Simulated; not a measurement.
# Bi2Se3, PBE: a self-consistent calculation at fixed positions

Program: an electronic-structure code (development build), plane waves with its own PAW datasets. The cell is disordered. It was generated, and needn't be a real material.

## Input

Lengths are in Å, energies in eV and positions fractional. Keys for the starting density, mixing and convergence are left out.

```yaml
crystal:
  lattice:
    - [5.721221, -0.767875, -0.587354]
    - [1.000211, 5.538719, -0.74291]
    - [0.16305, 0.417022, 4.786483]
  atoms:
    - { symbol: Bi, position: [0.488721, 0.755541, 0.171204] }
    - { symbol: Bi, position: [0.871859, 0.557042, 0.696682] }
    - { symbol: Se, position: [0.123805, 0.007782, 0.575106] }
    - { symbol: Se, position: [0.245097, 0.276299, 0.103588] }
    - { symbol: Se, position: [0.626684, 0.082807, 0.703343] }
kpoints:
  mp_grid: { grid: [3, 3, 4], shift: [0.0, 0.5, 0.0] }
magnetization:
  spin_polarized: false
scf:
  occupations: { method: fermi_dirac }
  lower_state_search: "off"
hamiltonian:
  pseudopotentials: { kind: paw }
  xc: pbe
basis:
  ecutwfc: 420
```

## Result

- Free energy: -41199.0430 eV per cell, -8239.8086 eV per atom (its zero depends on the PAW datasets)
- Energy extrapolated to zero smearing: -41198.9669 eV per cell
- Valence electrons: 78
- k-points at the start of the run: 19
- Spin: not polarised

Electrons near each atom are the smooth valence density's integral over a sphere (radii in Å: Bi 1.40, Se 1.40). The spheres may overlap, only waves up to 11 Å⁻¹ are summed, and the values aren't ionic charges.

| Atom | Electrons |
|---|---|
| Bi 1 | 12.62 |
| Bi 2 | 12.63 |
| Se 3 | 14.71 |
| Se 4 | 14.72 |
| Se 5 | 14.75 |

Long-wave Fourier components of the smooth valence density, as its integral over the cell times exp(-iG·r), in electrons:

| h k l | d, Å | Re | Im |
|---|---|---|---|
| 1 0 0 | 5.776 | -3.08 | -6.06 |
| 0 1 0 | 5.664 | 13.1 | -5.33 |
| 0 0 1 | 4.789 | -3.50 | 11.5 |
| 1 1 0 | 4.160 | -16.2 | -10.0 |
| 1 -1 0 | 3.937 | 4.58 | -1.77 |
| 1 0 -1 | 3.834 | 7.40 | -17.7 |
| 0 1 -1 | 3.723 | -16.4 | -12.1 |
| 0 1 1 | 3.595 | -8.42 | 4.28 |
| 1 0 1 | 3.555 | -29.7 | 2.70 |
| 1 1 -1 | 3.275 | -2.53 | 2.58 |
| 1 -1 -1 | 3.084 | -10.8 | 28.8 |
| 1 1 1 | 3.022 | -21.2 | 2.86 |
| 1 -1 1 | 3.001 | 20.3 | -1.60 |
| 2 0 0 | 2.888 | -3.48 | -13.3 |

This state isn't known to be the ground state.
